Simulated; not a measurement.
# S8Bi3, PBE: a self-consistent calculation at fixed positions

Program: an electronic-structure code (development build), plane waves with its own PAW datasets. The cell is a crystal's, with a point defect. It was generated, and needn't be a real material.

## Input

Lengths are in Å, energies in eV and positions fractional. Keys for the starting density, mixing and convergence are left out.

```yaml
crystal:
  lattice:
    - [3.887266, 6.468159, -0.100051]
    - [-3.805891, 6.421177, 0.084028]
    - [-0.136469, -0.006858, 5.387324]
  atoms:
    - { symbol: S, position: [0.177656, 0.164223, 0.28165] }
    - { symbol: S, position: [0.15933, 0.669624, 0.281561] }
    - { symbol: S, position: [0.669818, 0.166749, 0.268017] }
    - { symbol: S, position: [0.66362, 0.670242, 0.245656] }
    - { symbol: S, position: [0.333413, 0.344845, 0.734616] }
    - { symbol: S, position: [0.339652, 0.817413, 0.716159] }
    - { symbol: S, position: [0.825917, 0.339382, 0.724909] }
    - { symbol: S, position: [0.846432, 0.802776, 0.705324] }
    - { symbol: Bi, position: [0.990603, 0.003011, 0.988031] }
    - { symbol: Bi, position: [0.996313, 0.4947, 0.002551] }
    - { symbol: Bi, position: [0.503357, 0.496619, 0.003186] }
kpoints:
  mp_grid: { grid: [3, 3, 4], shift: [0.5, 0.5, 0.5] }
magnetization:
  spin_polarized: false
scf:
  occupations: { method: fermi_dirac }
  lower_state_search: "off"
hamiltonian:
  pseudopotentials: { kind: paw }
  xc: pbe
basis:
  ecutwfc: 420
```

## Result

- Free energy: -44401.7473 eV per cell, -4036.5225 eV per atom (its zero depends on the PAW datasets)
- Energy extrapolated to zero smearing: -44401.5891 eV per cell
- Valence electrons: 93
- k-points at the start of the run: 18
- Spin: not polarised

Electrons near each atom are the smooth valence density's integral over a sphere (radii in Å: S 1.32, Bi 1.40). The spheres may overlap, only waves up to 11 Å⁻¹ are summed, and the values aren't ionic charges.

| Atom | Electrons |
|---|---|
| S 1 | 5.10 |
| S 2 | 5.20 |
| S 3 | 5.15 |
| S 4 | 5.17 |
| S 5 | 5.14 |
| S 6 | 5.09 |
| S 7 | 5.29 |
| S 8 | 5.15 |
| Bi 9 | 12.76 |
| Bi 10 | 12.86 |
| Bi 11 | 12.88 |

Long-wave Fourier components of the smooth valence density, as its integral over the cell times exp(-iG·r), in electrons:

| h k l | d, Å | Re | Im |
|---|---|---|---|
| 1 0 0 | 6.637 | 12.5 | 1.26 |
| 0 1 0 | 6.566 | -14.1 | 0.12 |
| 1 1 0 | 6.444 | 12.4 | 0.01 |
| 0 0 1 | 5.383 | 29.7 | 0.31 |
| 1 0 -1 | 4.273 | 9.22 | 0.84 |
| 0 1 1 | 4.249 | -11.3 | -1.73 |
| 1 1 -1 | 4.135 | 9.98 | -1.71 |
| 1 1 1 | 4.127 | 9.85 | 0.42 |
| 1 0 1 | 4.094 | 9.38 | 2.50 |
| 0 1 -1 | 4.081 | -9.93 | -0.74 |
| 1 -1 0 | 3.843 | 9.34 | -0.39 |
| 2 1 0 | 3.770 | -9.32 | 1.03 |
| 1 2 0 | 3.731 | 9.33 | -0.10 |
| 2 0 0 | 3.319 | 14.1 | 1.30 |

This state isn't known to be the ground state.
